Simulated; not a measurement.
# VLi2O2, r2SCAN0: a self-consistent calculation at fixed positions

Program: an electronic-structure code (development build), plane waves with its own PAW datasets. The cell is a known structure type with other elements put in, at an estimated volume. It was generated, and needn't be a real material.

## Input

Lengths are in Å, energies in eV and positions fractional. Keys for the starting density, mixing and convergence are left out.

```yaml
crystal:
  lattice:
    - [0.0, 2.84014, 0.0]
    - [3.825349, 0.0, 0.0]
    - [1.912674, 1.42007, -4.612289]
  atoms:
    - { symbol: V, position: [0.0, 0.5, 0.0], spin: 2.0 }
    - { symbol: Li, position: [0.293, 0.793, 0.414] }
    - { symbol: Li, position: [0.707, 0.207, 0.586] }
    - { symbol: O, position: [0.356, 0.356, 0.288] }
    - { symbol: O, position: [0.644, 0.644, 0.712] }
kpoints:
  mp_grid: { grid: [4, 3, 2], shift: [0, 0, 0] }
magnetization:
  spin_polarized: true
scf:
  occupations: { method: cold, width: 0.0225 }
hamiltonian:
  pseudopotentials: { kind: paw }
  xc: r2scan0
basis:
  ecutwfc: 500
```

## Result

The hybrid ran on the mesh above. Its free energy and density were then corrected to a 7×5×4 mesh, by adding the change that an r2SCAN run showed between the two meshes.

- Free energy: -4467.2154 eV per cell, -893.4431 eV per atom (its zero depends on the PAW datasets)
- Valence electrons: 31
- k-points at the start of the run: 14
- Spin: collinear
- Total spin moment of the cell: about 2.7 μB

Electrons near each atom are the smooth valence density's integral over a sphere (radii in Å: V 1.40, Li 1.40, O 0.95). The spheres may overlap, only waves up to 11 Å⁻¹ are summed, and the values aren't ionic charges. The spin moments are the program's own, from other spheres that don't overlap.

| Atom | Electrons | Spin moment, μB |
|---|---|---|
| V 1 | 12.87 | 1.82 |
| Li 2 | 3.70 | 0.01 |
| Li 3 | 3.70 | 0.01 |
| O 4 | 5.85 | 0.04 |
| O 5 | 5.85 | 0.04 |

Long-wave Fourier components of the smooth valence density, as its integral over the cell times exp(-iG·r), in electrons:

| h k l | d, Å | Re | Im |
|---|---|---|---|
| 0 0 1 | 4.612 | 3.87 | 0.00 |
| 0 1 0 | 3.534 | -14.2 | 0.00 |
| 0 1 1 | 3.534 | -14.3 | 0.00 |
| 1 0 0 | 2.714 | 1.51 | 0.00 |
| 1 0 1 | 2.714 | 1.51 | 0.00 |
| 0 1 2 | 2.397 | -2.41 | 0.00 |
| 0 1 -1 | 2.397 | -2.32 | 0.00 |
| 0 0 2 | 2.306 | 1.90 | 0.00 |
| 1 1 1 | 2.280 | -2.65 | 0.00 |
| 1 -1 0 | 2.280 | -2.65 | 0.00 |
| 1 0 2 | 2.086 | 14.3 | 0.00 |
| 1 0 -1 | 2.086 | 14.3 | 0.00 |
| 1 1 0 | 2.044 | -4.73 | 0.00 |
| 1 1 2 | 2.044 | -4.86 | 0.00 |

This state isn't known to be the ground state. A hybrid can settle in a wrong state on a partly filled d or f shell, so these values are doubtful.
